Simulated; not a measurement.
# Ba2Er8, PBE: a self-consistent calculation at fixed positions

Program: an electronic-structure code (development build), plane waves with its own PAW datasets. The cell is disordered. It was generated, and needn't be a real material.

## Input

Lengths are in Å, energies in eV and positions fractional. Keys for the starting density, mixing and convergence are left out.

```yaml
crystal:
  lattice:
    - [6.704088, -1.445819, -0.205442]
    - [0.177903, 8.283596, -0.842526]
    - [-1.127181, 0.361142, 5.18731]
  atoms:
    - { symbol: Ba, position: [0.729733, 0.830774, 0.855566] }
    - { symbol: Ba, position: [0.420453, 0.447137, 0.314062] }
    - { symbol: Er, position: [0.182173, 0.304252, 0.729543] }
    - { symbol: Er, position: [0.630905, 0.196696, 0.679405] }
    - { symbol: Er, position: [0.466537, 0.836724, 0.271927] }
    - { symbol: Er, position: [0.894076, 0.689592, 0.400184] }
    - { symbol: Er, position: [0.107704, 0.081631, 0.232223] }
    - { symbol: Er, position: [0.283464, 0.919749, 0.720553] }
    - { symbol: Er, position: [0.074461, 0.608608, 0.953616] }
    - { symbol: Er, position: [0.825497, 0.322887, 0.249285] }
kpoints:
  mp_grid: { grid: [3, 3, 4], shift: [0.5, 0.0, 0.5] }
magnetization:
  spin_polarized: false
scf:
  occupations: { method: fermi_dirac }
  lower_state_search: "off"
hamiltonian:
  pseudopotentials: { kind: paw }
  xc: pbe
basis:
  ecutwfc: 420
```

## Result

- Free energy: -108581.5792 eV per cell, -10858.1579 eV per atom (its zero depends on the PAW datasets)
- Energy extrapolated to zero smearing: -108579.6324 eV per cell
- Valence electrons: 196
- k-points at the start of the run: 18
- Spin: not polarised

Electrons near each atom are the smooth valence density's integral over a sphere (radii in Å: Ba 1.40, Er 1.40). The spheres may overlap, only waves up to 11 Å⁻¹ are summed, and the values aren't ionic charges.

| Atom | Electrons |
|---|---|
| Ba 1 | 7.63 |
| Ba 2 | 7.60 |
| Er 3 | 20.18 |
| Er 4 | 20.14 |
| Er 5 | 20.23 |
| Er 6 | 20.25 |
| Er 7 | 20.17 |
| Er 8 | 20.26 |
| Er 9 | 20.24 |
| Er 10 | 20.20 |

Long-wave Fourier components of the smooth valence density, as its integral over the cell times exp(-iG·r), in electrons:

| h k l | d, Å | Re | Im |
|---|---|---|---|
| 0 1 0 | 8.153 | 9.89 | -3.06 |
| 1 0 0 | 6.507 | 21.2 | -14.6 |
| 1 -1 0 | 5.672 | -30.3 | -14.8 |
| 0 0 1 | 5.132 | -10.0 | -8.44 |
| 1 0 -1 | 4.667 | -9.61 | -1.35 |
| 1 1 0 | 4.650 | -17.3 | -18.8 |
| 0 1 -1 | 4.523 | -22.6 | 0.67 |
| 0 1 1 | 4.183 | 6.13 | 10.5 |
| 1 -1 -1 | 4.170 | -15.6 | 23.6 |
| 0 2 0 | 4.076 | -34.6 | 7.99 |
| 1 1 -1 | 3.940 | 38.8 | 20.5 |
| 1 -2 0 | 3.817 | -8.58 | 5.10 |
| 1 0 1 | 3.597 | 35.4 | -23.2 |
| 1 -1 1 | 3.522 | -1.73 | 2.85 |

This state isn't known to be the ground state.
